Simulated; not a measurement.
# HfBr2, PBE: a self-consistent calculation at fixed positions

Program: an electronic-structure code (development build), plane waves with its own PAW datasets. The cell is a known structure type with other elements put in, then strained and with its atoms displaced. It was generated, and needn't be a real material.

## Input

Lengths are in Å, energies in eV and positions fractional. Keys for the starting density, mixing and convergence are left out.

```yaml
crystal:
  lattice:
    - [-0.007058, 3.327828, 3.41761]
    - [3.508503, 0.005741, 3.404811]
    - [3.432782, 3.239308, 0.081462]
  atoms:
    - { symbol: Hf, position: [0.099898, 0.994119, 0.940709] }
    - { symbol: Br, position: [0.345293, 0.199212, 0.243473] }
    - { symbol: Br, position: [0.726172, 0.701788, 0.830021] }
kpoints:
  mp_grid: { grid: [5, 5, 5], shift: [0.0, 0.5, 0.0] }
magnetization:
  spin_polarized: false
scf:
  occupations: { method: fermi_dirac }
  lower_state_search: "off"
hamiltonian:
  pseudopotentials: { kind: paw }
  xc: pbe
basis:
  ecutwfc: 420
```

## Result

- Free energy: -21288.1720 eV per cell, -7096.0573 eV per atom (its zero depends on the PAW datasets)
- Energy extrapolated to zero smearing: -21288.1233 eV per cell
- Valence electrons: 40
- k-points at the start of the run: 63
- Spin: not polarised

Electrons near each atom are the smooth valence density's integral over a sphere (radii in Å: Hf 1.40, Br 1.40). The spheres may overlap, only waves up to 11 Å⁻¹ are summed, and the values aren't ionic charges.

| Atom | Electrons |
|---|---|
| Hf 1 | 23.90 |
| Br 2 | 6.18 |
| Br 3 | 6.24 |

Long-wave Fourier components of the smooth valence density, as its integral over the cell times exp(-iG·r), in electrons:

| h k l | d, Å | Re | Im |
|---|---|---|---|
| 1 0 0 | 3.938 | 13.2 | -11.1 |
| 1 1 1 | 3.925 | 20.3 | -4.47 |
| 0 1 0 | 3.912 | 20.1 | 0.77 |
| 0 0 1 | 3.799 | 20.4 | 6.74 |
| 0 1 1 | 3.473 | 10.5 | 7.05 |
| 1 1 0 | 3.369 | 9.02 | -11.0 |
| 1 0 1 | 3.279 | 11.9 | -1.76 |
| 1 2 1 | 2.443 | 18.1 | -2.12 |
| 1 -1 0 | 2.414 | 14.2 | -10.6 |
| 1 0 -1 | 2.394 | 10.5 | -12.3 |
| 2 1 1 | 2.384 | 12.3 | -11.9 |
| 1 1 2 | 2.355 | 17.2 | 1.10 |
| 0 1 -1 | 2.317 | 15.9 | -3.22 |
| 0 2 1 | 2.098 | 11.0 | 5.37 |

This state isn't known to be the ground state.
